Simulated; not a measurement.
# Sn4F10O2, a composed functional: a self-consistent calculation at fixed positions

Program: an electronic-structure code (development build), plane waves with its own PAW datasets. The cell is a known structure type with other elements put in, at an estimated volume, with no exact symmetry. It was generated, and needn't be a real material.

## Input

Lengths are in Å, energies in eV and positions fractional. Keys for the starting density, mixing and convergence are left out.

```yaml
crystal:
  lattice:
    - [4.63119289, 3.67445635, 0.01900774]
    - [4.43055151, -3.39779316, 0.04600998]
    - [-1.00064547, -3.53166663, -7.41011163]
  atoms:
    - { symbol: Sn, position: [0.705132, 0.040483, 0.696057] }
    - { symbol: Sn, position: [0.321913, 0.943252, 0.338292] }
    - { symbol: Sn, position: [0.994258, 0.479705, 0.525625] }
    - { symbol: Sn, position: [0.531106, 0.480011, 0.002182] }
    - { symbol: F, position: [0.776927, 0.308408, 0.495877] }
    - { symbol: F, position: [0.206463, 0.700398, 0.47892] }
    - { symbol: F, position: [0.137336, 0.38863, 0.74879] }
    - { symbol: F, position: [0.836644, 0.590914, 0.249309] }
    - { symbol: F, position: [0.088931, 0.861982, 0.802765] }
    - { symbol: F, position: [0.34462, 0.690583, 0.194229] }
    - { symbol: F, position: [0.947155, 0.109493, 0.221641] }
    - { symbol: F, position: [0.707119, 0.296046, 0.811607] }
    - { symbol: F, position: [0.631835, 0.820991, 0.848562] }
    - { symbol: F, position: [0.33993, 0.198028, 0.16528] }
    - { symbol: O, position: [0.701825, 0.789055, 0.493265] }
    - { symbol: O, position: [0.328435, 0.168699, 0.519647] }
kpoints:
  mp_grid: { grid: [4, 4, 3], shift: [0.5, 0.5, 0.0] }
magnetization:
  spin_polarized: false
scf:
  occupations: { method: fermi_dirac }
  lower_state_search: "off"
hamiltonian:
  pseudopotentials: { kind: paw }
  xc:
    exchange: { pbe: { weight: 1.0, kappa: 0.461, mu: 0.2198 } }
    correlation: pbesol
basis:
  ecutwfc: 420
```

## Result

- Free energy: -33296.3148 eV per cell, -2081.0197 eV per atom (its zero depends on the PAW datasets)
- Energy extrapolated to zero smearing: -33296.3148 eV per cell
- Valence electrons: 138
- k-points at the start of the run: 24
- Spin: not polarised

Electrons near each atom are the smooth valence density's integral over a sphere (radii in Å: Sn 1.40, F 0.96, O 0.95). The spheres may overlap, only waves up to 11 Å⁻¹ are summed, and the values aren't ionic charges.

| Atom | Electrons |
|---|---|
| Sn 1 | 12.93 |
| Sn 2 | 12.88 |
| Sn 3 | 13.93 |
| Sn 4 | 11.78 |
| F 5 | 6.85 |
| F 6 | 6.75 |
| F 7 | 6.92 |
| F 8 | 6.68 |
| F 9 | 6.67 |
| F 10 | 6.70 |
| F 11 | 6.71 |
| F 12 | 6.77 |
| F 13 | 6.76 |
| F 14 | 6.73 |
| O 15 | 5.71 |
| O 16 | 5.67 |

Long-wave Fourier components of the smooth valence density, as its integral over the cell times exp(-iG·r), in electrons:

| h k l | d, Å | Re | Im |
|---|---|---|---|
| 0 0 1 | 7.417 | -19.7 | 1.44 |
| 1 0 -1 | 5.474 | 1.89 | -1.25 |
| 0 1 0 | 5.213 | -1.65 | -1.26 |
| 1 0 0 | 5.207 | -3.08 | 3.14 |
| 0 1 1 | 4.941 | 2.40 | 0.03 |
| 1 1 0 | 4.488 | -0.91 | -6.38 |
| 1 1 -1 | 4.077 | 43.7 | 4.93 |
| 1 0 -2 | 3.886 | -7.47 | 3.23 |
| 0 1 -1 | 3.807 | -11.2 | -1.52 |
| 0 0 2 | 3.708 | -7.73 | 2.49 |
| 1 1 1 | 3.639 | -2.05 | -0.33 |
| 1 0 1 | 3.610 | -35.1 | 5.25 |
| 1 -1 -1 | 3.531 | 42.3 | 4.39 |
| 0 1 2 | 3.503 | -38.5 | 5.85 |

This state isn't known to be the ground state.
